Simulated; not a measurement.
# Ge8Li4Ca4, r2SCAN: a self-consistent calculation at fixed positions

Program: an electronic-structure code (development build), plane waves with its own PAW datasets. The cell is strained, with displaced atoms. It was generated, and needn't be a real material.

## Input

Lengths are in Å, energies in eV and positions fractional. Keys for the starting density, mixing and convergence are left out.

```yaml
crystal:
  lattice:
    - [7.92882, 0.150789, 0.147843]
    - [0.073432, 3.972392, 0.044372]
    - [0.197307, 0.1216, 10.86575]
  atoms:
    - { symbol: Ge, position: [0.645985, 0.308811, 0.676964] }
    - { symbol: Ge, position: [0.864422, 0.756188, 0.149147] }
    - { symbol: Ge, position: [0.129273, 0.217771, 0.845279] }
    - { symbol: Ge, position: [0.346046, 0.77347, 0.324275] }
    - { symbol: Li, position: [0.988435, 0.207197, 0.614991] }
    - { symbol: Li, position: [0.495607, 0.735034, 0.104229] }
    - { symbol: Li, position: [0.523432, 0.234671, 0.866125] }
    - { symbol: Li, position: [0.995814, 0.735315, 0.368039] }
    - { symbol: Ge, position: [0.239722, 0.273925, 0.432725] }
    - { symbol: Ge, position: [0.261422, 0.653561, 0.931223] }
    - { symbol: Ge, position: [0.74261, 0.231207, 0.052094] }
    - { symbol: Ge, position: [0.760632, 0.752227, 0.569129] }
    - { symbol: Ca, position: [0.097176, 0.266756, 0.136379] }
    - { symbol: Ca, position: [0.378859, 0.769724, 0.617044] }
    - { symbol: Ca, position: [0.642791, 0.206565, 0.343537] }
    - { symbol: Ca, position: [0.866768, 0.748059, 0.853851] }
kpoints:
  mp_grid: { grid: [3, 5, 2], shift: [0.0, 0.5, 0.5] }
magnetization:
  spin_polarized: false
scf:
  occupations: { method: fermi_dirac }
  lower_state_search: "off"
hamiltonian:
  pseudopotentials: { kind: paw }
  xc: r2scan
basis:
  ecutwfc: 500
```

## Result

- Free energy: -42537.7581 eV per cell, -2658.6099 eV per atom (its zero depends on the PAW datasets)
- Energy extrapolated to zero smearing: -42537.6876 eV per cell
- Valence electrons: 164
- k-points at the start of the run: 15
- Spin: not polarised

Electrons near each atom are the smooth valence density's integral over a sphere (radii in Å: Ge 1.40, Li 1.40, Ca 1.40). The spheres may overlap, only waves up to 11 Å⁻¹ are summed, and the values aren't ionic charges.

| Atom | Electrons |
|---|---|
| Ge 1 | 13.16 |
| Ge 2 | 13.19 |
| Ge 3 | 13.11 |
| Ge 4 | 13.07 |
| Li 5 | 2.65 |
| Li 6 | 2.63 |
| Li 7 | 2.86 |
| Li 8 | 2.68 |
| Ge 9 | 13.05 |
| Ge 10 | 13.05 |
| Ge 11 | 13.09 |
| Ge 12 | 13.07 |
| Ca 13 | 8.55 |
| Ca 14 | 8.44 |
| Ca 15 | 8.40 |
| Ca 16 | 8.48 |

Long-wave Fourier components of the smooth valence density, as its integral over the cell times exp(-iG·r), in electrons:

| h k l | d, Å | Re | Im |
|---|---|---|---|
| 0 0 1 | 10.858 | 3.84 | 0.81 |
| 1 0 0 | 7.921 | 3.73 | 2.90 |
| 1 0 1 | 6.512 | 18.0 | 1.42 |
| 1 0 -1 | 6.292 | 25.6 | 3.73 |
| 0 0 2 | 5.429 | 5.87 | 0.76 |
| 1 0 2 | 4.556 | 46.9 | -1.64 |
| 1 0 -2 | 4.404 | -42.7 | -1.49 |
| 0 1 0 | 3.970 | -4.10 | -0.63 |
| 2 0 0 | 3.960 | -43.9 | 0.68 |
| 2 0 1 | 3.765 | 17.7 | -1.53 |
| 0 1 1 | 3.754 | 3.31 | -8.86 |
| 0 1 -1 | 3.703 | -9.35 | 2.07 |
| 2 0 -1 | 3.678 | -11.5 | -0.90 |
| 0 0 3 | 3.619 | 2.22 | 2.81 |

This state isn't known to be the ground state.
